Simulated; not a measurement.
# K2H7MoAl2, PBE: a self-consistent calculation at fixed positions

Program: an electronic-structure code (development build), plane waves with its own PAW datasets. The cell is a crystal's, with a point defect. It was generated, and needn't be a real material.

## Input

Lengths are in Å, energies in eV and positions fractional. Keys for the starting density, mixing and convergence are left out.

```yaml
crystal:
  lattice:
    - [-0.059788, 5.462869, -0.040089]
    - [5.527842, -0.059788, 0.092367]
    - [2.62658, 2.748175, -6.342289]
  atoms:
    - { symbol: K, position: [0.392495, 0.132575, 0.736146] }
    - { symbol: K, position: [0.627646, 0.889241, 0.237904] }
    - { symbol: H, position: [0.899198, 0.789581, 0.925855] }
    - { symbol: H, position: [0.300589, 0.179606, 0.413854] }
    - { symbol: H, position: [0.660352, 0.263691, 0.926817] }
    - { symbol: H, position: [0.782799, 0.397851, 0.42464] }
    - { symbol: H, position: [0.119132, 0.228296, 0.079837] }
    - { symbol: H, position: [0.70273, 0.802766, 0.593822] }
    - { symbol: Mo, position: [0.328406, 0.6973, 0.090819] }
    - { symbol: H, position: [0.209105, 0.587305, 0.593333] }
    - { symbol: Al, position: [0.867428, 0.616685, 0.763758] }
    - { symbol: Al, position: [0.143155, 0.373378, 0.24032] }
kpoints:
  mp_grid: { grid: [4, 4, 3], shift: [0.0, 0.0, 0.0] }
magnetization:
  spin_polarized: false
scf:
  occupations: { method: fermi_dirac }
  lower_state_search: "off"
hamiltonian:
  pseudopotentials: { kind: paw }
  xc: pbe
basis:
  ecutwfc: 420
```

## Result

- Free energy: -9204.5530 eV per cell, -767.0461 eV per atom (its zero depends on the PAW datasets)
- Energy extrapolated to zero smearing: -9204.3929 eV per cell
- Valence electrons: 45
- k-points at the start of the run: 26
- Spin: not polarised

Electrons near each atom are the smooth valence density's integral over a sphere (radii in Å: K 1.40, H 0.66, Mo 1.40, Al 1.40). The spheres may overlap, only waves up to 11 Å⁻¹ are summed, and the values aren't ionic charges.

| Atom | Electrons |
|---|---|
| K 1 | 7.91 |
| K 2 | 7.92 |
| H 3 | 0.61 |
| H 4 | 0.62 |
| H 5 | 0.60 |
| H 6 | 0.60 |
| H 7 | 0.64 |
| H 8 | 0.61 |
| Mo 9 | 13.01 |
| H 10 | 0.61 |
| Al 11 | 1.89 |
| Al 12 | 3.96 |

Long-wave Fourier components of the smooth valence density, as its integral over the cell times exp(-iG·r), in electrons:

| h k l | d, Å | Re | Im |
|---|---|---|---|
| 0 0 1 | 6.365 | 9.69 | -6.12 |
| 0 1 0 | 5.131 | 3.40 | 8.75 |
| 1 0 1 | 5.045 | -2.75 | -4.85 |
| 0 1 1 | 5.007 | 8.94 | 10.2 |
| 1 0 0 | 4.994 | -12.7 | -8.65 |
| 1 -1 0 | 3.926 | -6.74 | 6.72 |
| 1 1 1 | 3.843 | 6.27 | -5.42 |
| 0 1 -1 | 3.421 | -11.2 | 5.79 |
| 1 -1 1 | 3.393 | 11.1 | 9.00 |
| 1 0 2 | 3.374 | -2.81 | 1.53 |
| 1 0 -1 | 3.328 | -3.82 | -6.88 |
| 0 1 2 | 3.312 | 0.48 | 4.94 |
| 1 1 0 | 3.309 | -5.02 | 0.75 |
| 1 -1 -1 | 3.292 | -19.6 | 3.09 |

This state isn't known to be the ground state.
